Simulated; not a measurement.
# Mn2Lu4Se8S, PBE: a self-consistent calculation at fixed positions

Program: an electronic-structure code (development build), plane waves with its own PAW datasets. The cell is a crystal's, with a point defect. It was generated, and needn't be a real material.

## Input

Lengths are in Å, energies in eV and positions fractional. Keys for the starting density, mixing and convergence are left out.

```yaml
crystal:
  lattice:
    - [0.016729, 5.88279, 5.79515]
    - [5.917778, 0.125956, 5.685923]
    - [5.814764, 5.670549, 0.22897]
  atoms:
    - { symbol: Mn, position: [0.970476, 0.005578, 0.987342] }
    - { symbol: Mn, position: [0.257744, 0.209449, 0.253153] }
    - { symbol: Lu, position: [0.65883, 0.566825, 0.646954] }
    - { symbol: Lu, position: [0.098064, 0.676699, 0.611207] }
    - { symbol: Lu, position: [0.614379, 0.631092, 0.115253] }
    - { symbol: Lu, position: [0.601421, 0.116971, 0.637993] }
    - { symbol: Se, position: [0.392773, 0.357492, 0.383341] }
    - { symbol: Se, position: [0.337284, 0.911739, 0.869175] }
    - { symbol: Se, position: [0.364653, 0.390952, 0.870193] }
    - { symbol: Se, position: [0.851301, 0.353941, 0.897492] }
    - { symbol: Se, position: [0.855555, 0.409958, 0.370685] }
    - { symbol: Se, position: [0.87693, 0.867597, 0.921921] }
    - { symbol: Se, position: [0.385399, 0.902068, 0.352511] }
    - { symbol: Se, position: [0.925366, 0.847572, 0.349559] }
    - { symbol: S, position: [0.194271, 0.63604, 0.038033] }
kpoints:
  mp_grid: { grid: [3, 3, 3], shift: [0.5, 0.5, 0.5] }
magnetization:
  spin_polarized: false
scf:
  occupations: { method: fermi_dirac }
  lower_state_search: "off"
hamiltonian:
  pseudopotentials: { kind: paw }
  xc: pbe
basis:
  ecutwfc: 420
```

## Result

- Free energy: -111390.1640 eV per cell, -7426.0109 eV per atom (its zero depends on the PAW datasets)
- Energy extrapolated to zero smearing: -111389.8459 eV per cell
- Valence electrons: 264
- k-points at the start of the run: 14
- Spin: not polarised

Electrons near each atom are the smooth valence density's integral over a sphere (radii in Å: Mn 1.40, Lu 1.40, Se 1.40, S 1.32). The spheres may overlap, only waves up to 11 Å⁻¹ are summed, and the values aren't ionic charges.

| Atom | Electrons |
|---|---|
| Mn 1 | 15.06 |
| Mn 2 | 14.60 |
| Lu 3 | 22.95 |
| Lu 4 | 22.79 |
| Lu 5 | 22.76 |
| Lu 6 | 22.83 |
| Se 7 | 15.07 |
| Se 8 | 15.11 |
| Se 9 | 15.16 |
| Se 10 | 15.23 |
| Se 11 | 15.09 |
| Se 12 | 15.41 |
| Se 13 | 15.37 |
| Se 14 | 15.15 |
| S 15 | 5.25 |

Long-wave Fourier components of the smooth valence density, as its integral over the cell times exp(-iG·r), in electrons:

| h k l | d, Å | Re | Im |
|---|---|---|---|
| 1 1 1 | 6.762 | -9.33 | -7.86 |
| 1 0 0 | 6.735 | -13.0 | 16.3 |
| 0 1 0 | 6.557 | -14.5 | 19.6 |
| 0 0 1 | 6.403 | -4.10 | 13.9 |
| 0 1 1 | 5.856 | 9.52 | 2.74 |
| 1 0 1 | 5.705 | -3.82 | 0.20 |
| 1 1 0 | 5.618 | 6.83 | 3.80 |
| 2 1 1 | 4.128 | 25.9 | 15.3 |
| 1 -1 0 | 4.120 | 19.0 | -39.2 |
| 1 2 1 | 4.098 | 19.1 | -12.8 |
| 1 1 2 | 4.055 | 28.8 | 14.9 |
| 1 0 -1 | 4.011 | 25.8 | 4.60 |
| 0 1 -1 | 3.888 | 15.9 | 6.71 |
| 1 2 2 | 3.535 | 51.0 | -21.9 |

This state isn't known to be the ground state.
